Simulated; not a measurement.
# Er4F12, r2SCAN: a self-consistent calculation at fixed positions

Program: an electronic-structure code (development build), plane waves with its own PAW datasets. The cell is a slab in vacuum. It was generated, and needn't be a real material.

## Input

Lengths are in Å, energies in eV and positions fractional. Keys for the starting density, mixing and convergence are left out.

```yaml
crystal:
  lattice:
    - [7.04396, 0.0, 0.0]
    - [-0.019098, -6.601485, 0.0]
    - [0.0, 0.0, 16.733192]
  atoms:
    - { symbol: Er, position: [0.259545, 0.384341, 0.093583] }
    - { symbol: Er, position: [0.733797, 0.150592, 0.216078] }
    - { symbol: Er, position: [0.286722, 0.901613, 0.192086] }
    - { symbol: Er, position: [0.760973, 0.6435, 0.068664] }
    - { symbol: F, position: [0.236759, 0.530143, 0.217514] }
    - { symbol: F, position: [0.746434, 0.971272, 0.094129] }
    - { symbol: F, position: [0.266898, 0.042155, 0.048529] }
    - { symbol: F, position: [0.762092, 0.447578, 0.184119] }
    - { symbol: F, position: [0.057883, 0.171408, 0.173016] }
    - { symbol: F, position: [0.910585, 0.325387, 0.033428] }
    - { symbol: F, position: [0.430569, 0.666152, 0.084138] }
    - { symbol: F, position: [0.573235, 0.874129, 0.238869] }
    - { symbol: F, position: [0.967796, 0.847102, 0.228693] }
    - { symbol: F, position: [0.050753, 0.657619, 0.095881] }
    - { symbol: F, position: [0.562361, 0.336333, 0.041881] }
    - { symbol: F, position: [0.424321, 0.156598, 0.163731] }
kpoints:
  mp_grid: { grid: [3, 3, 1], shift: [0.5, 0.0, 0.0] }
magnetization:
  spin_polarized: false
scf:
  occupations: { method: fermi_dirac }
  lower_state_search: standard
hamiltonian:
  pseudopotentials: { kind: paw }
  xc: r2scan
basis:
  ecutwfc: 500
```

## Result

- Free energy: -58125.3210 eV per cell, -3632.8326 eV per atom (its zero depends on the PAW datasets)
- Energy extrapolated to zero smearing: -58124.5104 eV per cell
- Valence electrons: 172
- k-points at the start of the run: 5
- Spin: not polarised

Electrons near each atom are the smooth valence density's integral over a sphere (radii in Å: Er 1.40, F 0.96). The spheres may overlap, only waves up to 11 Å⁻¹ are summed, and the values aren't ionic charges.

| Atom | Electrons |
|---|---|
| Er 1 | 19.73 |
| Er 2 | 19.86 |
| Er 3 | 19.86 |
| Er 4 | 19.76 |
| F 5 | 6.70 |
| F 6 | 6.71 |
| F 7 | 6.65 |
| F 8 | 6.76 |
| F 9 | 6.73 |
| F 10 | 6.63 |
| F 11 | 6.75 |
| F 12 | 6.76 |
| F 13 | 6.68 |
| F 14 | 6.76 |
| F 15 | 6.68 |
| F 16 | 6.84 |

Long-wave Fourier components of the smooth valence density, as the integral over the cell of the density times exp(-iG·r), in electrons:

| h k l | d, Å | Re | Im |
|---|---|---|---|
| 0 0 1 | 16.733 | 100 | -118 |
| 0 0 2 | 8.367 | -17.8 | -107 |
| 1 0 0 | 7.044 | -5.25 | 0.39 |
| 0 1 0 | 6.601 | 2.70 | -5.20 |
| 1 0 1 | 6.492 | -4.18 | 2.96 |
| 1 0 -1 | 6.492 | -0.58 | -5.28 |
| 0 1 1 | 6.141 | -17.0 | -19.3 |
| 0 1 -1 | 6.141 | -12.4 | 10.6 |
| 0 0 3 | 5.578 | -42.6 | -25.6 |
| 1 0 2 | 5.388 | -6.61 | 5.06 |
| 1 0 -2 | 5.388 | 9.80 | -0.80 |
| 0 1 2 | 5.183 | -38.8 | 5.77 |
| 0 1 -2 | 5.183 | -32.5 | -6.38 |
| 1 -1 0 | 4.824 | -7.56 | -3.13 |

This state isn't known to be the ground state. Spin polarisation was switched off, and a magnetic state may lie much lower.
